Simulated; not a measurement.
# N2Ti2I2F, PBE: a self-consistent calculation at fixed positions

Program: an electronic-structure code (development build), plane waves with its own PAW datasets. The cell is a crystal's, with a point defect. It was generated, and needn't be a real material.

## Input

Lengths are in Å, energies in eV and positions fractional. Keys for the starting density, mixing and convergence are left out.

```yaml
crystal:
  lattice:
    - [4.047782, 0.002928, -0.000304]
    - [0.002611, 3.607869, 0.001393]
    - [-0.00069, 0.003549, 9.200538]
  atoms:
    - { symbol: "N", position: [0.98695, 0.051244, 0.982019] }
    - { symbol: "N", position: [0.484288, 0.505865, 0.028199] }
    - { symbol: Ti, position: [0.960289, 0.505971, 0.059451] }
    - { symbol: Ti, position: [0.48479, 0.968236, 0.914448] }
    - { symbol: I, position: [0.016571, 0.977173, 0.304341] }
    - { symbol: I, position: [0.478577, 0.450808, 0.700849] }
    - { symbol: F, position: [0.510743, 0.425522, 0.373093] }
kpoints:
  mp_grid: { grid: [5, 5, 2], shift: [0.0, 0.0, 0.5] }
magnetization:
  spin_polarized: false
scf:
  occupations: { method: fermi_dirac }
  lower_state_search: "off"
hamiltonian:
  pseudopotentials: { kind: paw }
  xc: pbe
basis:
  ecutwfc: 420
```

## Result

- Free energy: -21605.0530 eV per cell, -3086.4361 eV per atom (its zero depends on the PAW datasets)
- Energy extrapolated to zero smearing: -21604.9953 eV per cell
- Valence electrons: 75
- k-points at the start of the run: 25
- Spin: not polarised

Electrons near each atom are the smooth valence density's integral over a sphere (radii in Å: N 1.02, Ti 1.40, I 1.40, F 0.96). The spheres may overlap, only waves up to 11 Å⁻¹ are summed, and the values aren't ionic charges.

| Atom | Electrons |
|---|---|
| N 1 | 5.01 |
| N 2 | 4.93 |
| Ti 3 | 11.75 |
| Ti 4 | 11.29 |
| I 5 | 14.94 |
| I 6 | 15.17 |
| F 7 | 6.57 |

Long-wave Fourier components of the smooth valence density, as its integral over the cell times exp(-iG·r), in electrons:

| h k l | d, Å | Re | Im |
|---|---|---|---|
| 0 0 1 | 9.200 | 14.5 | -3.42 |
| 0 0 2 | 4.600 | -1.76 | 8.37 |
| 1 0 0 | 4.048 | -6.43 | -1.26 |
| 1 0 -1 | 3.705 | 2.57 | 25.7 |
| 1 0 1 | 3.705 | 5.98 | -22.2 |
| 0 1 0 | 3.608 | -5.38 | -3.74 |
| 0 1 1 | 3.360 | 4.69 | -5.90 |
| 0 1 -1 | 3.358 | -0.01 | 11.6 |
| 0 0 3 | 3.067 | 30.2 | -4.58 |
| 1 0 -2 | 3.039 | 1.28 | 5.51 |
| 1 0 2 | 3.039 | 3.59 | 0.34 |
| 0 1 2 | 2.840 | -2.46 | 20.3 |
| 0 1 -2 | 2.838 | -0.75 | -17.6 |
| 1 1 0 | 2.695 | 15.6 | 2.39 |

This state isn't known to be the ground state.
